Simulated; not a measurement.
# IrSb, revPBE with spin-orbit coupling: a self-consistent calculation at fixed positions

Program: an electronic-structure code (development build), plane waves with its own PAW datasets. The cell is a known structure type with other elements put in, at an estimated volume. It was generated, and needn't be a real material.

## Input

Lengths are in Å, energies in eV and positions fractional. Keys for the starting density, mixing and convergence are left out.

```yaml
crystal:
  lattice:
    - [0.0, 2.79889019, 2.79889019]
    - [2.79889019, 0.0, 2.79889019]
    - [2.79889019, 2.79889019, 0.0]
  atoms:
    - { symbol: Ir, position: [0.0, 0.0, 0.0], spin: 1, spin_axis: [-0.63105, 0.75065, -0.19572] }
    - { symbol: Sb, position: [0.5, 0.5, 0.5] }
kpoints:
  mp_grid: { grid: [6, 6, 6], shift: [0.0, 0.0, 0.0] }
magnetization:
  noncollinear: true
  spin_orbit: true
scf:
  occupations: { method: cold, width: 0.0205 }
hamiltonian:
  pseudopotentials: { kind: paw_fr }
  xc: revpbe
basis:
  ecutwfc: 420
```

## Result

- Free energy: -18469.2657 eV per cell, -9234.6329 eV per atom (its zero depends on the PAW datasets)
- Energy extrapolated to zero smearing: -18469.2657 eV per cell
- Valence electrons: 32
- k-points at the start of the run: 112
- Spin: spinor wavefunctions
- Total spin moment of the cell: about (-0.1, 0.1, -0.1) μB

Electrons near each atom are the smooth valence density's integral over a sphere (radii in Å: Ir 1.40, Sb 1.40). The spheres may overlap, only waves up to 11 Å⁻¹ are summed, and the values aren't ionic charges. The spin moments are the program's own, under a smooth weight round each atom that overlaps its neighbours', so an atom can show some of a neighbour's spin and they needn't add up to the total.

| Atom | Electrons | Spin moment (x, y, z), μB |
|---|---|---|
| Ir 1 | 15.86 | -0.03, 0.03, -0.02 |
| Sb 2 | 13.09 | -0.01, 0.01, -0.01 |

Long-wave Fourier components of the smooth valence density, as the integral over the cell of the density times exp(-iG·r), in electrons:

| h k l | d, Å | Re | Im |
|---|---|---|---|
| 0 0 1 | 3.232 | 1.32 | 0.00 |
| 0 1 0 | 3.232 | 1.32 | 0.00 |
| 1 0 0 | 3.232 | 1.32 | 0.00 |
| 1 1 1 | 3.232 | 1.32 | 0.00 |
| 0 1 1 | 2.799 | 17.5 | 0.00 |
| 1 0 1 | 2.799 | 17.5 | 0.00 |
| 1 1 0 | 2.799 | 17.5 | 0.00 |
| 0 1 -1 | 1.979 | 11.4 | 0.00 |
| 1 0 -1 | 1.979 | 11.4 | 0.00 |
| 1 1 2 | 1.979 | 11.4 | 0.00 |
| 1 2 1 | 1.979 | 11.4 | 0.00 |
| 1 -1 0 | 1.979 | 11.4 | 0.00 |
| 2 1 1 | 1.979 | 11.4 | 0.00 |
| 0 1 2 | 1.688 | -0.74 | 0.00 |

This state isn't known to be the ground state.
